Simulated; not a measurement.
# S2KTi2, ωPBEh: a self-consistent calculation at fixed positions

Program: an electronic-structure code (development build), plane waves with its own PAW datasets. The cell is a known structure type with other elements put in, at an estimated volume. It was generated, and needn't be a real material.

## Input

Lengths are in Å, energies in eV and positions fractional. Keys for the starting density, mixing and convergence are left out.

```yaml
crystal:
  lattice:
    - [0.0, 3.877956, 0.0]
    - [3.877956, 0.0, 0.0]
    - [1.938978, 1.938978, -6.561632]
  atoms:
    - { symbol: S, position: [0.36, 0.36, 0.28] }
    - { symbol: S, position: [0.64, 0.64, 0.72] }
    - { symbol: K, position: [0.0, 0.0, 0.0] }
    - { symbol: Ti, position: [0.75, 0.25, 0.5], spin: -1.0 }
    - { symbol: Ti, position: [0.25, 0.75, 0.5], spin: 1.0 }
kpoints:
  mp_grid: { grid: [5, 5, 3], shift: [0, 0, 0] }
magnetization:
  spin_polarized: true
scf:
  occupations: { method: gaussian, width: 0.2603 }
hamiltonian:
  pseudopotentials: { kind: paw }
  xc: wpbeh
basis:
  ecutwfc: 420
```

## Result

- Free energy: -8351.4104 eV per cell, -1670.2821 eV per atom (its zero depends on the PAW datasets)
- Energy extrapolated to zero smearing: -8351.3751 eV per cell
- Valence electrons: 45
- k-points at the start of the run: 24
- Spin: collinear
- Total spin moment of the cell: about 0.0 μB

Electrons near each atom are the smooth valence density's integral over a sphere (radii in Å: S 1.32, K 1.40, Ti 1.40). The spheres may overlap, only waves up to 11 Å⁻¹ are summed, and the values aren't ionic charges. The spin moments are the program's own, from other spheres that don't overlap.

| Atom | Electrons | Spin moment, μB |
|---|---|---|
| S 1 | 5.59 | 0.00 |
| S 2 | 5.59 | 0.00 |
| K 3 | 7.86 | 0.00 |
| Ti 4 | 11.22 | 0.17 |
| Ti 5 | 11.22 | -0.17 |

Long-wave Fourier components of the smooth valence density, as its integral over the cell times exp(-iG·r), in electrons:

| h k l | d, Å | Re | Im |
|---|---|---|---|
| 0 0 1 | 6.562 | -15.5 | 0.00 |
| 0 1 0 | 3.719 | 1.44 | 0.00 |
| 0 1 1 | 3.719 | 1.44 | 0.00 |
| 1 0 0 | 3.719 | 1.44 | 0.00 |
| 1 0 1 | 3.719 | 1.44 | 0.00 |
| 0 0 2 | 3.281 | 15.5 | 0.00 |
| 0 1 2 | 2.902 | 9.16 | 0.00 |
| 0 1 -1 | 2.902 | 9.16 | 0.00 |
| 1 0 2 | 2.902 | 9.16 | 0.00 |
| 1 0 -1 | 2.902 | 9.16 | 0.00 |
| 1 1 1 | 2.742 | -4.16 | 0.00 |
| 1 -1 0 | 2.742 | -4.16 | 0.00 |
| 1 1 0 | 2.530 | 16.0 | 0.00 |
| 1 1 2 | 2.530 | 16.0 | 0.00 |

This state isn't known to be the ground state. A hybrid can settle in a wrong state on a partly filled d or f shell, so these values are doubtful.
